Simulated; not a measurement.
# Zr2Si4, r2SCAN: a self-consistent calculation at fixed positions

Program: an electronic-structure code (development build), plane waves with its own PAW datasets. The cell matches entry 1010265 of the Crystallography Open Database, at 0.993 times its volume per atom.

## Input

Lengths are in Å, energies in eV and positions fractional. Keys for the starting density, mixing and convergence are left out.

```yaml
crystal:
  lattice:
    - [3.711061, 0.0, 0.0]
    - [1.85553, -7.287446, 0.0]
    - [0.0, 0.0, -3.661181]
  atoms:
    - { symbol: Zr, position: [0.106, 0.788, 0.75] }
    - { symbol: Zr, position: [0.894, 0.212, 0.25] }
    - { symbol: Si, position: [0.75, 0.5, 0.75] }
    - { symbol: Si, position: [0.25, 0.5, 0.25] }
    - { symbol: Si, position: [0.355, 0.29, 0.75] }
    - { symbol: Si, position: [0.645, 0.71, 0.25] }
kpoints:
  mp_grid: { grid: [5, 3, 5], shift: [0.0, 0.0, 0.0] }
magnetization:
  spin_polarized: false
scf:
  occupations: { method: fermi_dirac, width: 0.017 }
  lower_state_search: "off"
hamiltonian:
  pseudopotentials: { kind: paw }
  xc: r2scan
basis:
  ecutwfc: 500
```

## Result

- Free energy: -10945.2571 eV per cell, -1824.2095 eV per atom (its zero depends on the PAW datasets)
- Energy extrapolated to zero smearing: -10945.2551 eV per cell
- Valence electrons: 40
- k-points at the start of the run: 24
- Spin: not polarised

Electrons near each atom are the smooth valence density's integral over a sphere (radii in Å: Zr 1.40, Si 1.40). The spheres may overlap, only waves up to 11 Å⁻¹ are summed, and the values aren't ionic charges.

| Atom | Electrons |
|---|---|
| Zr 1 | 10.25 |
| Zr 2 | 10.25 |
| Si 3 | 4.09 |
| Si 4 | 4.09 |
| Si 5 | 3.95 |
| Si 6 | 3.95 |

Long-wave Fourier components of the smooth valence density, as its integral over the cell times exp(-iG·r), in electrons:

| h k l | d, Å | Re | Im |
|---|---|---|---|
| 0 1 0 | 7.287 | -3.14 | 0.00 |
| 0 2 0 | 3.644 | -12.7 | 0.00 |
| 1 0 0 | 3.596 | 9.17 | 0.00 |
| 1 1 0 | 3.596 | 9.16 | 0.00 |
| 0 1 1 | 3.272 | -10.0 | 0.00 |
| 0 1 -1 | 3.272 | 10.0 | 0.00 |
| 1 2 0 | 2.949 | -3.13 | 0.00 |
| 1 -1 0 | 2.949 | -3.12 | 0.00 |
| 0 2 1 | 2.583 | -4.80 | 0.00 |
| 0 2 -1 | 2.583 | 4.80 | 0.00 |
| 1 0 1 | 2.566 | 5.69 | 0.00 |
| 1 0 -1 | 2.566 | -5.69 | 0.00 |
| 1 1 1 | 2.566 | -5.69 | 0.00 |
| 1 1 -1 | 2.566 | 5.69 | 0.00 |

This state isn't known to be the ground state.
